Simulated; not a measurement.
# F6PK, PBE: a self-consistent calculation at fixed positions

Program: an electronic-structure code (development build), plane waves with its own PAW datasets. The cell is a known structure type with other elements put in, at an estimated volume. It was generated, and needn't be a real material.

## Input

Lengths are in Å, energies in eV and positions fractional. Keys for the starting density, mixing and convergence are left out.

```yaml
crystal:
  lattice:
    - [3.658855, 2.112441, 2.400422]
    - [-3.658855, 2.112441, 2.400422]
    - [0.0, -4.224882, 2.400422]
  atoms:
    - { symbol: F, position: [0.269, 0.269, 0.918] }
    - { symbol: F, position: [0.918, 0.269, 0.269] }
    - { symbol: F, position: [0.269, 0.918, 0.269] }
    - { symbol: F, position: [0.731, 0.731, 0.082] }
    - { symbol: F, position: [0.082, 0.731, 0.731] }
    - { symbol: F, position: [0.731, 0.082, 0.731] }
    - { symbol: P, position: [0.0, 0.0, 0.0] }
    - { symbol: K, position: [0.5, 0.5, 0.5] }
kpoints:
  mp_grid: { grid: [4, 4, 4], shift: [0.5, 0.5, 0.5] }
magnetization:
  spin_polarized: false
scf:
  occupations: { method: fermi_dirac, width: 0.0334 }
  lower_state_search: "off"
hamiltonian:
  pseudopotentials: { kind: paw }
  xc: pbe
basis:
  ecutwfc: 420
```

## Result

- Free energy: -7146.2706 eV per cell, -893.2838 eV per atom (its zero depends on the PAW datasets)
- Energy extrapolated to zero smearing: -7146.2706 eV per cell
- Valence electrons: 56
- k-points at the start of the run: 10
- Spin: not polarised

Electrons near each atom are the smooth valence density's integral over a sphere (radii in Å: F 0.96, P 1.39, K 1.40). The spheres may overlap, only waves up to 11 Å⁻¹ are summed, and the values aren't ionic charges.

| Atom | Electrons |
|---|---|
| F 1 | 6.65 |
| F 2 | 6.65 |
| F 3 | 6.65 |
| F 4 | 6.65 |
| F 5 | 6.65 |
| F 6 | 6.65 |
| P 7 | 5.86 |
| K 8 | 7.83 |

Long-wave Fourier components of the smooth valence density, as its integral over the cell times exp(-iG·r), in electrons:

| h k l | d, Å | Re | Im |
|---|---|---|---|
| 0 1 0 | 4.757 | 4.07 | 0.00 |
| 1 0 0 | 4.757 | 4.07 | 0.00 |
| 0 0 1 | 4.757 | 4.07 | 0.00 |
| 1 -1 0 | 3.659 | 5.66 | 0.00 |
| 0 1 -1 | 3.659 | 5.66 | 0.00 |
| 1 0 -1 | 3.659 | 5.66 | 0.00 |
| 0 1 1 | 3.131 | 4.47 | 0.00 |
| 1 0 1 | 3.131 | 4.47 | 0.00 |
| 1 1 0 | 3.131 | 4.47 | 0.00 |
| 1 1 -1 | 2.900 | 7.00 | 0.00 |
| 1 -1 1 | 2.900 | 7.00 | 0.00 |
| 1 -1 -1 | 2.900 | 7.00 | 0.00 |
| 1 1 1 | 2.400 | -30.3 | 0.00 |
| 0 2 0 | 2.379 | -8.78 | 0.00 |

This state isn't known to be the ground state.
